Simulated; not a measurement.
# Os, r2SCAN: a self-consistent calculation at fixed positions

Program: an electronic-structure code (development build), plane waves with its own PAW datasets. The cell is a known structure type with other elements put in, at an estimated volume. It was generated, and needn't be a real material.

## Input

Lengths are in Å, energies in eV and positions fractional. Keys for the starting density, mixing and convergence are left out.

```yaml
crystal:
  lattice:
    - [0.0, 1.932387, 1.932387]
    - [1.932387, 0.0, 1.932387]
    - [1.932387, 1.932387, 0.0]
  atoms:
    - { symbol: Os, position: [0.0, 0.0, 0.0] }
kpoints:
  mp_grid: { grid: [8, 8, 8], shift: [0.0, 0.0, 0.0] }
magnetization:
  spin_polarized: false
scf:
  occupations: { method: cold, width: 0.0432 }
  lower_state_search: "off"
hamiltonian:
  pseudopotentials: { kind: paw }
  xc: r2scan
basis:
  ecutwfc: 500
```

## Result

- Free energy: -11397.4785 eV per cell, -11397.4785 eV per atom (its zero depends on the PAW datasets)
- Energy extrapolated to zero smearing: -11397.4782 eV per cell
- Valence electrons: 16
- k-points at the start of the run: 29
- Spin: not polarised

Electrons near each atom are the smooth valence density's integral over a sphere (radii in Å: Os 1.40). The spheres may overlap, only waves up to 11 Å⁻¹ are summed, and the values aren't ionic charges.

| Atom | Electrons |
|---|---|
| Os 1 | 15.09 |

Long-wave Fourier components of the smooth valence density, as its integral over the cell times exp(-iG·r), in electrons:

| h k l | d, Å | Re | Im |
|---|---|---|---|
| 0 1 0 | 2.231 | 6.12 | 0.00 |
| 1 0 0 | 2.231 | 6.12 | 0.00 |
| 0 0 1 | 2.231 | 6.12 | 0.00 |
| 1 1 1 | 2.231 | 6.12 | 0.00 |
| 1 1 0 | 1.932 | 4.73 | 0.00 |
| 0 1 1 | 1.932 | 4.73 | 0.00 |
| 1 0 1 | 1.932 | 4.73 | 0.00 |
| 0 1 -1 | 1.366 | 1.92 | 0.00 |
| 1 0 -1 | 1.366 | 1.92 | 0.00 |
| 1 2 1 | 1.366 | 1.92 | 0.00 |
| 1 -1 0 | 1.366 | 1.92 | 0.00 |
| 2 1 1 | 1.366 | 1.92 | 0.00 |
| 1 1 2 | 1.366 | 1.92 | 0.00 |
| 0 2 1 | 1.165 | 0.92 | 0.00 |

This state isn't known to be the ground state.
